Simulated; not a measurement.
# Pd10In6, PBE: a self-consistent calculation at fixed positions

Program: an electronic-structure code (development build), plane waves with its own PAW datasets. The cell is strained, with displaced atoms. It was generated, and needn't be a real material.

## Input

Lengths are in Å, energies in eV and positions fractional. Keys for the starting density, mixing and convergence are left out.

```yaml
crystal:
  lattice:
    - [11.259697, -0.032056, 0.081638]
    - [-0.01629, 5.760642, 0.038617]
    - [0.031403, 0.029231, 4.354648]
  atoms:
    - { symbol: Pd, position: [0.219618, 0.098439, 0.020031] }
    - { symbol: Pd, position: [0.777772, 0.916863, 0.970763] }
    - { symbol: Pd, position: [0.718604, 0.440941, 0.003984] }
    - { symbol: Pd, position: [0.282246, 0.606609, 0.004781] }
    - { symbol: In, position: [0.14521, 0.314622, 0.473789] }
    - { symbol: In, position: [0.852864, 0.659425, 0.511969] }
    - { symbol: In, position: [0.664087, 0.147168, 0.53887] }
    - { symbol: In, position: [0.36133, 0.864728, 0.504896] }
    - { symbol: Pd, position: [0.005828, 0.503768, 0.027962] }
    - { symbol: Pd, position: [0.507561, 0.005757, 0.001742] }
    - { symbol: Pd, position: [0.379591, 0.352121, 0.492799] }
    - { symbol: Pd, position: [0.599201, 0.67185, 0.518766] }
    - { symbol: Pd, position: [0.900412, 0.168559, 0.466156] }
    - { symbol: Pd, position: [0.117578, 0.833693, 0.543076] }
    - { symbol: In, position: [0.010836, 0.001563, 0.998672] }
    - { symbol: In, position: [0.509655, 0.486661, 0.98939] }
kpoints:
  mp_grid: { grid: [2, 3, 4], shift: [0.0, 0.0, 0.0] }
magnetization:
  spin_polarized: false
scf:
  occupations: { method: fermi_dirac }
  lower_state_search: "off"
hamiltonian:
  pseudopotentials: { kind: paw }
  xc: pbe
basis:
  ecutwfc: 420
```

## Result

- Free energy: -103321.4518 eV per cell, -6457.5907 eV per atom (its zero depends on the PAW datasets)
- Energy extrapolated to zero smearing: -103321.3287 eV per cell
- Valence electrons: 258
- k-points at the start of the run: 14
- Spin: not polarised

Electrons near each atom are the smooth valence density's integral over a sphere (radii in Å: Pd 1.40, In 1.40). The spheres may overlap, only waves up to 11 Å⁻¹ are summed, and the values aren't ionic charges.

| Atom | Electrons |
|---|---|
| Pd 1 | 17.43 |
| Pd 2 | 17.32 |
| Pd 3 | 17.39 |
| Pd 4 | 17.24 |
| In 5 | 11.63 |
| In 6 | 11.50 |
| In 7 | 11.54 |
| In 8 | 11.53 |
| Pd 9 | 17.18 |
| Pd 10 | 17.19 |
| Pd 11 | 17.30 |
| Pd 12 | 17.35 |
| Pd 13 | 17.34 |
| Pd 14 | 17.33 |
| In 15 | 11.85 |
| In 16 | 11.86 |

Long-wave Fourier components of the smooth valence density, as its integral over the cell times exp(-iG·r), in electrons:

| h k l | d, Å | Re | Im |
|---|---|---|---|
| 1 0 0 | 11.259 | 0.29 | -1.91 |
| 0 1 0 | 5.760 | 1.82 | 1.41 |
| 2 0 0 | 5.629 | -5.90 | -4.65 |
| 1 -1 0 | 5.140 | 13.3 | 2.65 |
| 1 1 0 | 5.116 | 8.46 | -5.21 |
| 0 0 1 | 4.354 | 10.5 | 1.73 |
| 1 0 1 | 4.081 | -6.05 | -3.16 |
| 1 0 -1 | 4.041 | 4.19 | 6.79 |
| 2 -1 0 | 4.038 | -7.44 | -2.13 |
| 2 1 0 | 4.014 | 5.36 | -3.10 |
| 3 0 0 | 3.753 | 1.76 | 0.08 |
| 0 1 1 | 3.496 | -11.4 | 5.96 |
| 2 0 1 | 3.469 | 0.67 | -8.88 |
| 0 1 -1 | 3.451 | 7.65 | -3.30 |

This state isn't known to be the ground state.
